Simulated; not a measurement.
# Co2O2Cl2, revPBE: a self-consistent calculation at fixed positions

Program: an electronic-structure code (development build), plane waves with its own PAW datasets. The cell is a known structure type with other elements put in, at an estimated volume. It was generated, and needn't be a real material.

## Input

Lengths are in Å, energies in eV and positions fractional. Keys for the starting density, mixing and convergence are left out.

```yaml
crystal:
  lattice:
    - [3.74164651, 0.0, 0.0]
    - [0.0, 3.1304695, 0.0]
    - [0.0, 0.0, 8.09737682]
  atoms:
    - { symbol: Co, position: [0.25, 0.25, 0.102] }
    - { symbol: Co, position: [0.75, 0.75, 0.898] }
    - { symbol: O, position: [0.25, 0.75, 0.965] }
    - { symbol: O, position: [0.75, 0.25, 0.035] }
    - { symbol: Cl, position: [0.25, 0.75, 0.32] }
    - { symbol: Cl, position: [0.75, 0.25, 0.68] }
kpoints:
  mp_grid: { grid: [5, 6, 3], shift: [0.5, 0.5, 0.0] }
magnetization:
  spin_polarized: false
scf:
  occupations: { method: fermi_dirac }
  lower_state_search: "off"
hamiltonian:
  pseudopotentials: { kind: paw }
  xc: revpbe
basis:
  ecutwfc: 420
```

## Result

- Free energy: -13560.4461 eV per cell, -2260.0743 eV per atom (its zero depends on the PAW datasets)
- Energy extrapolated to zero smearing: -13560.4122 eV per cell
- Valence electrons: 60
- k-points at the start of the run: 18
- Spin: not polarised

Electrons near each atom are the smooth valence density's integral over a sphere (radii in Å: Co 1.39, O 0.95, Cl 1.28). The spheres may overlap, only waves up to 11 Å⁻¹ are summed, and the values aren't ionic charges.

| Atom | Electrons |
|---|---|
| Co 1 | 17.28 |
| Co 2 | 17.28 |
| O 3 | 5.69 |
| O 4 | 5.69 |
| Cl 5 | 6.17 |
| Cl 6 | 6.17 |

Long-wave Fourier components of the smooth valence density, as its integral over the cell times exp(-iG·r), in electrons:

| h k l | d, Å | Re | Im |
|---|---|---|---|
| 0 0 1 | 8.097 | 31.6 | 0.00 |
| 0 0 2 | 4.049 | 11.0 | 0.00 |
| 1 0 1 | 3.397 | -21.0 | 0.00 |
| 1 0 -1 | 3.397 | 21.0 | 0.00 |
| 0 1 1 | 2.920 | -10.5 | 0.00 |
| 0 1 -1 | 2.920 | 10.5 | 0.00 |
| 1 0 2 | 2.748 | -14.7 | 0.00 |
| 1 0 -2 | 2.748 | 14.7 | 0.00 |
| 0 0 3 | 2.699 | 4.11 | 0.00 |
| 0 1 2 | 2.477 | -28.6 | 0.00 |
| 0 1 -2 | 2.477 | 28.6 | 0.00 |
| 1 1 0 | 2.401 | -9.95 | 0.00 |
| 1 -1 0 | 2.401 | 9.95 | 0.00 |
| 1 1 1 | 2.302 | -12.0 | 0.00 |

This state isn't known to be the ground state.
